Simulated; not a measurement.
# OTa, PBE: a self-consistent calculation at fixed positions

Program: an electronic-structure code (development build), plane waves with its own PAW datasets. The system is an isolated atom, molecule or cluster in a periodic box.

## Input

Lengths are in Å, energies in eV and positions fractional. Keys for the starting density, mixing and convergence are left out.

```yaml
crystal:
  lattice:
    - [11.370521, 0.0, 0.0]
    - [0.0, 13.420423, 0.0]
    - [0.0, 0.0, 10.849576]
  atoms:
    - { symbol: O, position: [0.33468, 0.91993, 0.926492] }
    - { symbol: Ta, position: [0.206454, 0.060339, 0.75283] }
kpoints:
  mp_grid: { grid: [1, 1, 1], shift: [0.0, 0.0, 0.0] }
magnetization:
  spin_polarized: false
scf:
  occupations: { method: gaussian, width: 0.0556 }
  lower_state_search: "off"
hamiltonian:
  pseudopotentials: { kind: paw }
  xc: pbe
basis:
  ecutwfc: 420
```

## Result

- Free energy: -10486.1754 eV per cell, -5243.0877 eV per atom (its zero depends on the PAW datasets)
- Energy extrapolated to zero smearing: -10486.1504 eV per cell
- Valence electrons: 19
- k-points at the start of the run: 1
- Spin: not polarised

Electrons near each atom are the smooth valence density's integral over a sphere (radii in Å: O 0.95, Ta 1.40). The spheres may overlap, only waves up to 11 Å⁻¹ are summed, and the values aren't ionic charges.

| Atom | Electrons |
|---|---|
| O 1 | 5.15 |
| Ta 2 | 10.48 |

Long-wave Fourier components of the smooth valence density, as its integral over the cell times exp(-iG·r), in electrons:

| h k l | d, Å | Re | Im |
|---|---|---|---|
| 0 1 0 | 13.420 | 16.7 | -1.43 |
| 1 0 0 | 11.370 | 0.04 | -16.8 |
| 0 0 1 | 10.850 | 5.79 | 14.6 |
| 1 1 0 | 8.675 | -1.38 | -17.4 |
| 1 -1 0 | 8.675 | 1.68 | -12.2 |
| 0 1 1 | 8.437 | 7.84 | 15.4 |
| 0 1 -1 | 8.437 | 2.09 | -10.4 |
| 1 0 1 | 7.849 | 10.4 | -3.22 |
| 1 0 -1 | 7.849 | -15.7 | -6.49 |
| 1 1 1 | 6.776 | 13.1 | -6.69 |
| 1 1 -1 | 6.776 | -13.5 | -4.28 |
| 1 -1 1 | 6.776 | 5.51 | 1.40 |
| 1 -1 -1 | 6.776 | -14.3 | -7.09 |
| 0 2 0 | 6.710 | 11.0 | -2.38 |

This state isn't known to be the ground state.
